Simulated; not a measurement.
# Pd3LuB, HSE06: a self-consistent calculation at fixed positions

Program: an electronic-structure code (development build), plane waves with its own PAW datasets. The cell matches entry 1511229 of the Crystallography Open Database, at 1.020 times its volume per atom.

## Input

Lengths are in Å, energies in eV and positions fractional. Keys for the starting density, mixing and convergence are left out.

```yaml
crystal:
  lattice:
    - [4.116996, 0.0, 0.0]
    - [0.0, 4.116996, 0.0]
    - [0.0, 0.0, 4.116996]
  atoms:
    - { symbol: Pd, position: [0.0, 0.5, 0.5] }
    - { symbol: Pd, position: [0.5, 0.0, 0.5] }
    - { symbol: Pd, position: [0.5, 0.5, 0.0] }
    - { symbol: Lu, position: [0.0, 0.0, 0.0] }
    - { symbol: B, position: [0.5, 0.5, 0.5] }
kpoints:
  mp_grid: { grid: [3, 3, 3], shift: [0, 0, 0] }
magnetization:
  spin_polarized: false
scf:
  occupations: { method: fermi_dirac }
hamiltonian:
  pseudopotentials: { kind: paw }
  xc: hse06
basis:
  ecutwfc: 420
```

## Result

The hybrid ran on the mesh above. Its free energy and density were then corrected to a 5×5×5 mesh, by adding the change that a PBE run showed between the two meshes.

- Free energy: -35817.2697 eV per cell, -7163.4539 eV per atom (its zero depends on the PAW datasets)
- Valence electrons: 82
- k-points at the start of the run: 4
- Spin: not polarised

Electrons near each atom are the smooth valence density's integral over a sphere (radii in Å: Pd 1.40, Lu 1.40, B 1.15). The spheres may overlap, only waves up to 11 Å⁻¹ are summed, and the values aren't ionic charges.

| Atom | Electrons |
|---|---|
| Pd 1 | 17.77 |
| Pd 2 | 17.77 |
| Pd 3 | 17.77 |
| Lu 4 | 22.88 |
| B 5 | 3.47 |

Long-wave Fourier components of the smooth valence density, as its integral over the cell times exp(-iG·r), in electrons:

| h k l | d, Å | Re | Im |
|---|---|---|---|
| 0 0 1 | 4.117 | 3.82 | 0.00 |
| 0 1 0 | 4.117 | 3.82 | 0.00 |
| 1 0 0 | 4.117 | 3.82 | 0.00 |
| 0 1 1 | 2.911 | 6.69 | 0.00 |
| 0 1 -1 | 2.911 | 6.69 | 0.00 |
| 1 0 1 | 2.911 | 6.69 | 0.00 |
| 1 0 -1 | 2.911 | 6.69 | 0.00 |
| 1 1 0 | 2.911 | 6.69 | 0.00 |
| 1 -1 0 | 2.911 | 6.69 | 0.00 |
| 1 1 1 | 2.377 | 41.7 | 0.00 |
| 1 1 -1 | 2.377 | 41.7 | 0.00 |
| 1 -1 1 | 2.377 | 41.7 | 0.00 |
| 1 -1 -1 | 2.377 | 41.7 | 0.00 |
| 0 0 2 | 2.058 | 36.5 | 0.00 |

This state isn't known to be the ground state.
